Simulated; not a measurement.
# Cr2Fe2F6, PBEsol: a self-consistent calculation at fixed positions

Program: an electronic-structure code (development build), plane waves with its own PAW datasets. The cell is a known structure type with other elements put in, at an estimated volume. It was generated, and needn't be a real material.

## Input

Lengths are in Å, energies in eV and positions fractional. Keys for the starting density, mixing and convergence are left out.

```yaml
crystal:
  lattice:
    - [2.71315, 4.699313, 0.0]
    - [-2.71315, 4.699313, 0.0]
    - [-2.71315, 1.566434, 4.97423]
  atoms:
    - { symbol: Cr, position: [0.35412, 0.29176, 0.06236] }
    - { symbol: Cr, position: [0.64588, 0.70824, 0.93764] }
    - { symbol: Fe, position: [0.14523, 0.70954, 0.43569] }
    - { symbol: Fe, position: [0.85477, 0.29046, 0.56431] }
    - { symbol: F, position: [0.55162, 0.17986, 0.75906] }
    - { symbol: F, position: [0.26852, 0.79256, 0.75906] }
    - { symbol: F, position: [0.93892, 0.50946, 0.75906] }
    - { symbol: F, position: [0.44838, 0.82014, 0.24094] }
    - { symbol: F, position: [0.73148, 0.20744, 0.24094] }
    - { symbol: F, position: [0.06108, 0.49054, 0.24094] }
kpoints:
  mp_grid: { grid: [4, 5, 4], shift: [0.5, 0.5, 0.0] }
magnetization:
  spin_polarized: false
scf:
  occupations: { method: fermi_dirac, width: 0.0491 }
  lower_state_search: "off"
hamiltonian:
  pseudopotentials: { kind: paw }
  xc: pbesol
basis:
  ecutwfc: 420
```

## Result

- Free energy: -20387.3446 eV per cell, -2038.7345 eV per atom (its zero depends on the PAW datasets)
- Energy extrapolated to zero smearing: -20387.2236 eV per cell
- Valence electrons: 102
- k-points at the start of the run: 40
- Spin: not polarised

Electrons near each atom are the smooth valence density's integral over a sphere (radii in Å: Cr 1.40, Fe 1.40, F 0.96). The spheres may overlap, only waves up to 11 Å⁻¹ are summed, and the values aren't ionic charges.

| Atom | Electrons |
|---|---|
| Cr 1 | 13.28 |
| Cr 2 | 13.28 |
| Fe 3 | 15.19 |
| Fe 4 | 15.19 |
| F 5 | 6.67 |
| F 6 | 6.67 |
| F 7 | 6.67 |
| F 8 | 6.67 |
| F 9 | 6.67 |
| F 10 | 6.67 |

Long-wave Fourier components of the smooth valence density, as its integral over the cell times exp(-iG·r), in electrons:

| h k l | d, Å | Re | Im |
|---|---|---|---|
| 0 0 1 | 4.974 | -1.65 | 0.00 |
| 1 1 0 | 4.482 | 0.99 | 0.00 |
| 0 1 1 | 4.482 | 0.99 | 0.00 |
| 1 0 0 | 4.482 | 0.99 | 0.00 |
| 1 1 1 | 3.976 | -15.9 | 0.00 |
| 0 1 0 | 3.976 | -15.9 | 0.00 |
| 1 0 -1 | 3.976 | -15.9 | 0.00 |
| 0 1 2 | 2.922 | -32.5 | 0.00 |
| 1 0 1 | 2.922 | -32.5 | 0.00 |
| 1 1 -1 | 2.922 | -32.5 | 0.00 |
| 1 2 1 | 2.713 | 24.4 | 0.00 |
| 2 1 0 | 2.713 | 24.4 | 0.00 |
| 1 -1 -1 | 2.713 | 24.4 | 0.00 |
| 0 1 -1 | 2.519 | 0.08 | 0.00 |

This state isn't known to be the ground state.
